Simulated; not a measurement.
# Sb2Li2O6, PBE with spin-orbit coupling: a self-consistent calculation at fixed positions

Program: an electronic-structure code (development build), plane waves with its own PAW datasets. The cell is a known structure type with other elements put in, at an estimated volume. It was generated, and needn't be a real material.

## Input

Lengths are in Å, energies in eV and positions fractional. Keys for the starting density, mixing and convergence are left out.

```yaml
crystal:
  lattice:
    - [2.533321, 4.387841, 0.0]
    - [-2.533321, 4.387841, 0.0]
    - [0.0, -2.925228, 4.991476]
  atoms:
    - { symbol: Sb, position: [0.3386, 0.3386, 0.0158] }
    - { symbol: Sb, position: [0.6614, 0.6614, 0.9842] }
    - { symbol: Li, position: [0.139, 0.139, 0.417] }
    - { symbol: Li, position: [0.861, 0.861, 0.583] }
    - { symbol: O, position: [0.2987, 0.5477, 0.7821] }
    - { symbol: O, position: [0.9357, 0.2987, 0.7821] }
    - { symbol: O, position: [0.5477, 0.9357, 0.7821] }
    - { symbol: O, position: [0.7013, 0.4523, 0.2179] }
    - { symbol: O, position: [0.0643, 0.7013, 0.2179] }
    - { symbol: O, position: [0.4523, 0.0643, 0.2179] }
kpoints:
  mp_grid: { grid: [4, 4, 4], shift: [0.0, 0.0, 0.5] }
magnetization:
  noncollinear: true
  spin_orbit: true
scf:
  occupations: { method: fermi_dirac }
hamiltonian:
  pseudopotentials: { kind: paw_fr }
  xc: pbe
basis:
  ecutwfc: 420
```

## Result

- Free energy: -16788.0839 eV per cell, -1678.8084 eV per atom (its zero depends on the PAW datasets)
- Energy extrapolated to zero smearing: -16788.0839 eV per cell
- Valence electrons: 72
- k-points at the start of the run: 64 (the crystal's symmetry wasn't imposed)
- Spin: spinor wavefunctions, with every site's spin moment under 0.01 μB

Electrons near each atom are the smooth valence density's integral over a sphere (radii in Å: Sb 1.40, Li 1.40, O 0.95). The spheres may overlap, only waves up to 11 Å⁻¹ are summed, and the values aren't ionic charges.

| Atom | Electrons |
|---|---|
| Sb 1 | 14.55 |
| Sb 2 | 14.55 |
| Li 3 | 2.81 |
| Li 4 | 2.81 |
| O 5 | 5.85 |
| O 6 | 5.85 |
| O 7 | 5.85 |
| O 8 | 5.85 |
| O 9 | 5.85 |
| O 10 | 5.85 |

Long-wave Fourier components of the smooth valence density, as the integral over the cell of the density times exp(-iG·r), in electrons:

| h k l | d, Å | Re | Im |
|---|---|---|---|
| 0 0 1 | 4.992 | 25.9 | 0.00 |
| 1 1 -1 | 4.211 | -12.2 | 0.00 |
| 0 1 0 | 4.211 | -12.2 | 0.00 |
| 1 0 0 | 4.211 | -12.2 | 0.00 |
| 0 1 -1 | 3.786 | -13.0 | 0.00 |
| 1 0 -1 | 3.786 | -13.0 | 0.00 |
| 1 1 0 | 3.786 | -13.0 | 0.00 |
| 1 1 -2 | 2.848 | -11.9 | 0.00 |
| 0 1 1 | 2.848 | -11.9 | 0.00 |
| 1 0 1 | 2.848 | -11.9 | 0.00 |
| 1 2 -1 | 2.533 | 7.26 | 0.00 |
| 2 1 -1 | 2.533 | 7.26 | 0.00 |
| 1 -1 0 | 2.533 | 7.26 | 0.00 |
| 0 0 2 | 2.496 | -5.19 | 0.00 |

This state isn't known to be the ground state.
